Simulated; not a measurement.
# Ce4Ru4Sn4, a composed functional: a self-consistent calculation at fixed positions

Program: an electronic-structure code (development build), plane waves with its own PAW datasets. The cell is a known structure type with other elements put in, at an estimated volume. It was generated, and needn't be a real material.

## Input

Lengths are in Å, energies in eV and positions fractional. Keys for the starting density, mixing and convergence are left out.

```yaml
crystal:
  lattice:
    - [7.44991, 0.0, 0.0]
    - [0.0, 7.874229, 0.0]
    - [0.0, 0.0, 4.651003]
  atoms:
    - { symbol: Ce, position: [0.48789, 0.20123, 0.75] }
    - { symbol: Ce, position: [0.51211, 0.79877, 0.25] }
    - { symbol: Ce, position: [0.01211, 0.70123, 0.25] }
    - { symbol: Ce, position: [0.98789, 0.29877, 0.75] }
    - { symbol: Ru, position: [0.70069, 0.58502, 0.7559] }
    - { symbol: Ru, position: [0.29931, 0.41498, 0.2559] }
    - { symbol: Ru, position: [0.79931, 0.08502, 0.2559] }
    - { symbol: Ru, position: [0.20069, 0.91498, 0.7559] }
    - { symbol: Sn, position: [0.81342, 0.9132, 0.7533] }
    - { symbol: Sn, position: [0.18658, 0.0868, 0.2533] }
    - { symbol: Sn, position: [0.68658, 0.4132, 0.2533] }
    - { symbol: Sn, position: [0.31342, 0.5868, 0.7533] }
kpoints:
  mp_grid: { grid: [3, 3, 4], shift: [0.0, 0.0, 0.0] }
magnetization:
  spin_polarized: false
scf:
  occupations: { method: fermi_dirac, width: 0.0109 }
  lower_state_search: "off"
hamiltonian:
  pseudopotentials: { kind: paw }
  xc:
    exchange: { pbe: { weight: 1.0, kappa: 0.542, mu: 0.2148 } }
    correlation: pbe
basis:
  ecutwfc: 420
```

## Result

- Free energy: -73782.2879 eV per cell, -6148.5240 eV per atom (its zero depends on the PAW datasets)
- Energy extrapolated to zero smearing: -73782.2842 eV per cell
- Valence electrons: 168
- k-points at the start of the run: 12
- Spin: not polarised

Electrons near each atom are the smooth valence density's integral over a sphere (radii in Å: Ce 1.40, Ru 1.40, Sn 1.40). The spheres may overlap, only waves up to 11 Å⁻¹ are summed, and the values aren't ionic charges.

| Atom | Electrons |
|---|---|
| Ce 1 | 9.32 |
| Ce 2 | 9.32 |
| Ce 3 | 9.32 |
| Ce 4 | 9.32 |
| Ru 5 | 15.11 |
| Ru 6 | 15.11 |
| Ru 7 | 15.11 |
| Ru 8 | 15.11 |
| Sn 9 | 12.49 |
| Sn 10 | 12.49 |
| Sn 11 | 12.49 |
| Sn 12 | 12.49 |

Long-wave Fourier components of the smooth valence density, as the integral over the cell of the density times exp(-iG·r), in electrons:

| h k l | d, Å | Re | Im |
|---|---|---|---|
| 1 1 0 | 5.412 | 19.3 | 0.00 |
| 1 -1 0 | 5.412 | 19.3 | 0.00 |
| 0 1 1 | 4.005 | -19.5 | 1.35 |
| 0 1 -1 | 4.005 | 19.5 | 1.35 |
| 0 2 0 | 3.937 | 19.4 | 0.00 |
| 2 0 0 | 3.725 | -39.9 | 0.00 |
| 1 1 1 | 3.527 | 7.55 | -0.75 |
| 1 1 -1 | 3.527 | -7.55 | -0.75 |
| 1 -1 1 | 3.527 | 7.55 | -0.75 |
| 1 -1 -1 | 3.527 | -7.55 | -0.75 |
| 1 2 0 | 3.481 | 5.53 | 0.00 |
| 1 -2 0 | 3.481 | -5.53 | 0.00 |
| 2 1 0 | 3.367 | 2.48 | 0.00 |
| 2 -1 0 | 3.367 | -2.48 | 0.00 |

This state isn't known to be the ground state. Spin polarisation was switched off, and a magnetic state may lie much lower.
